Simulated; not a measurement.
# Ru8Ga24, r2SCAN: a self-consistent calculation at fixed positions

Program: an electronic-structure code (development build), plane waves with its own PAW datasets. The cell is strained, with displaced atoms. It was generated, and needn't be a real material.

## Input

Lengths are in Å, energies in eV and positions fractional. Keys for the starting density, mixing and convergence are left out.

```yaml
crystal:
  lattice:
    - [12.888034, 0.001865, -0.00726]
    - [0.000932, 6.489206, 0.022237]
    - [-0.003761, 0.023039, 6.725632]
  atoms:
    - { symbol: Ru, position: [0.17186, 0.334558, 0.016292] }
    - { symbol: Ru, position: [0.680625, 0.304632, 0.9691] }
    - { symbol: Ru, position: [0.079342, 0.857793, 0.501549] }
    - { symbol: Ru, position: [0.573672, 0.844236, 0.483928] }
    - { symbol: Ru, position: [0.296159, 0.65155, 0.021838] }
    - { symbol: Ru, position: [0.84096, 0.659524, 0.988445] }
    - { symbol: Ru, position: [0.437201, 0.12366, 0.477749] }
    - { symbol: Ru, position: [0.924582, 0.156475, 0.472117] }
    - { symbol: Ga, position: [0.012999, 0.449347, 0.980329] }
    - { symbol: Ga, position: [0.48634, 0.415971, 0.99923] }
    - { symbol: Ga, position: [0.001091, 0.542029, 0.506727] }
    - { symbol: Ga, position: [0.491121, 0.473656, 0.483951] }
    - { symbol: Ga, position: [0.263007, 0.95888, 0.463662] }
    - { symbol: Ga, position: [0.764778, 0.989781, 0.549939] }
    - { symbol: Ga, position: [0.267917, 0.982088, 0.010296] }
    - { symbol: Ga, position: [0.765157, 0.010261, 0.002977] }
    - { symbol: Ga, position: [0.087873, 0.19111, 0.284153] }
    - { symbol: Ga, position: [0.580953, 0.149835, 0.265361] }
    - { symbol: Ga, position: [0.17925, 0.674425, 0.760862] }
    - { symbol: Ga, position: [0.68389, 0.680237, 0.743645] }
    - { symbol: Ga, position: [0.428277, 0.86303, 0.259942] }
    - { symbol: Ga, position: [0.914495, 0.879183, 0.303261] }
    - { symbol: Ga, position: [0.33477, 0.302117, 0.814669] }
    - { symbol: Ga, position: [0.813456, 0.403738, 0.790296] }
    - { symbol: Ga, position: [0.351877, 0.348833, 0.209374] }
    - { symbol: Ga, position: [0.845818, 0.380608, 0.202968] }
    - { symbol: Ga, position: [0.429916, 0.859727, 0.77809] }
    - { symbol: Ga, position: [0.924546, 0.854545, 0.695285] }
    - { symbol: Ga, position: [0.159293, 0.649228, 0.191109] }
    - { symbol: Ga, position: [0.686452, 0.611904, 0.268014] }
    - { symbol: Ga, position: [0.079379, 0.170967, 0.724571] }
    - { symbol: Ga, position: [0.597421, 0.131749, 0.747869] }
kpoints:
  mp_grid: { grid: [2, 3, 3], shift: [0.5, 0.5, 0.5] }
magnetization:
  spin_polarized: false
scf:
  occupations: { method: cold, width: 0.2866 }
  lower_state_search: "off"
hamiltonian:
  pseudopotentials: { kind: paw }
  xc: r2scan
basis:
  ecutwfc: 500
```

## Result

- Free energy: -138090.9529 eV per cell, -4315.3423 eV per atom (its zero depends on the PAW datasets)
- Energy extrapolated to zero smearing: -138091.0011 eV per cell
- Valence electrons: 440
- k-points at the start of the run: 9
- Spin: not polarised

Electrons near each atom are the smooth valence density's integral over a sphere (radii in Å: Ru 1.40, Ga 1.40). The spheres may overlap, only waves up to 11 Å⁻¹ are summed, and the values aren't ionic charges.

| Atom | Electrons |
|---|---|
| Ru 1 | 15.76 |
| Ru 2 | 15.79 |
| Ru 3 | 15.62 |
| Ru 4 | 15.50 |
| Ru 5 | 15.90 |
| Ru 6 | 15.60 |
| Ru 7 | 15.67 |
| Ru 8 | 15.66 |
| Ga 9 | 12.45 |
| Ga 10 | 12.13 |
| Ga 11 | 12.22 |
| Ga 12 | 12.07 |
| Ga 13 | 12.10 |
| Ga 14 | 12.30 |
| Ga 15 | 12.46 |
| Ga 16 | 12.33 |
| Ga 17 | 12.33 |
| Ga 18 | 12.31 |
| Ga 19 | 12.19 |
| Ga 20 | 12.14 |
| Ga 21 | 12.46 |
| Ga 22 | 12.56 |
| Ga 23 | 12.20 |
| Ga 24 | 12.77 |
| Ga 25 | 12.39 |
| Ga 26 | 12.34 |
| Ga 27 | 11.91 |
| Ga 28 | 12.47 |
| Ga 29 | 12.72 |
| Ga 30 | 11.93 |
| Ga 31 | 12.10 |
| Ga 32 | 12.47 |

Long-wave Fourier components of the smooth valence density, as the integral over the cell of the density times exp(-iG·r), in electrons:

| h k l | d, Å | Re | Im |
|---|---|---|---|
| 1 0 0 | 12.888 | 4.06 | 0.56 |
| 0 0 1 | 6.726 | 5.97 | -4.34 |
| 0 1 0 | 6.489 | 9.70 | -6.58 |
| 2 0 0 | 6.444 | -0.67 | 7.29 |
| 1 0 -1 | 5.965 | 9.09 | -15.8 |
| 1 0 1 | 5.960 | -16.5 | -8.59 |
| 1 1 0 | 5.797 | -10.6 | 10.3 |
| 1 -1 0 | 5.795 | -14.2 | -10.0 |
| 0 1 1 | 4.686 | -76.3 | -19.0 |
| 2 0 -1 | 4.656 | -84.0 | 17.7 |
| 0 1 -1 | 4.654 | -63.1 | -26.7 |
| 2 0 1 | 4.650 | -67.9 | -2.34 |
| 2 1 0 | 4.573 | 1.88 | -12.0 |
| 2 -1 0 | 4.572 | 10.0 | 20.8 |

This state isn't known to be the ground state.
